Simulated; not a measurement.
# Pd2La2Ge4, PBE: a self-consistent calculation at fixed positions

Program: an electronic-structure code (development build), plane waves with its own PAW datasets. The cell is a known structure type with other elements put in, then strained and with its atoms displaced. It was generated, and needn't be a real material.

## Input

Lengths are in Å, energies in eV and positions fractional. Keys for the starting density, mixing and convergence are left out.

```yaml
crystal:
  lattice:
    - [4.334157, 0.019048, -0.002873]
    - [2.145017, -5.104236, 0.051978]
    - [0.004623, 0.074222, -7.004403]
  atoms:
    - { symbol: Pd, position: [0.673953, 0.55409, 0.752093] }
    - { symbol: Pd, position: [0.296839, 0.453169, 0.251797] }
    - { symbol: La, position: [0.440275, 0.150458, 0.759607] }
    - { symbol: La, position: [0.529864, 0.870193, 0.253527] }
    - { symbol: Ge, position: [0.167294, 0.715689, 0.997906] }
    - { symbol: Ge, position: [0.857343, 0.298107, 0.427726] }
    - { symbol: Ge, position: [0.792284, 0.294473, 0.068385] }
    - { symbol: Ge, position: [0.139286, 0.694552, 0.525589] }
kpoints:
  mp_grid: { grid: [5, 4, 3], shift: [0.0, 0.0, 0.0] }
magnetization:
  spin_polarized: false
scf:
  occupations: { method: fermi_dirac }
  lower_state_search: "off"
hamiltonian:
  pseudopotentials: { kind: paw }
  xc: pbe
basis:
  ecutwfc: 420
```

## Result

- Free energy: -43628.7980 eV per cell, -5453.5998 eV per atom (its zero depends on the PAW datasets)
- Energy extrapolated to zero smearing: -43628.7345 eV per cell
- Valence electrons: 114
- k-points at the start of the run: 31
- Spin: not polarised

Electrons near each atom are the smooth valence density's integral over a sphere (radii in Å: Pd 1.40, La 1.40, Ge 1.40). The spheres may overlap, only waves up to 11 Å⁻¹ are summed, and the values aren't ionic charges.

| Atom | Electrons |
|---|---|
| Pd 1 | 17.47 |
| Pd 2 | 17.92 |
| La 3 | 8.28 |
| La 4 | 8.45 |
| Ge 5 | 13.26 |
| Ge 6 | 13.14 |
| Ge 7 | 13.24 |
| Ge 8 | 13.18 |

Long-wave Fourier components of the smooth valence density, as its integral over the cell times exp(-iG·r), in electrons:

| h k l | d, Å | Re | Im |
|---|---|---|---|
| 0 0 1 | 7.003 | 0.69 | -8.82 |
| 0 1 0 | 5.113 | -33.3 | 0.14 |
| 0 1 -1 | 4.171 | 12.0 | -1.51 |
| 0 1 1 | 4.089 | -8.68 | 1.64 |
| 1 0 0 | 4.003 | 0.63 | -0.77 |
| 1 1 0 | 3.978 | 21.7 | 1.88 |
| 0 0 2 | 3.502 | -2.27 | -1.25 |
| 1 0 1 | 3.489 | -17.0 | -3.95 |
| 1 1 -1 | 3.470 | -7.20 | 4.58 |
| 1 0 -1 | 3.461 | 6.89 | 5.62 |
| 1 1 1 | 3.448 | 17.7 | -2.83 |
| 0 1 -2 | 2.918 | 5.31 | 5.40 |
| 0 1 2 | 2.861 | 11.3 | 6.46 |
| 1 -1 0 | 2.691 | -23.6 | -1.44 |

This state isn't known to be the ground state.
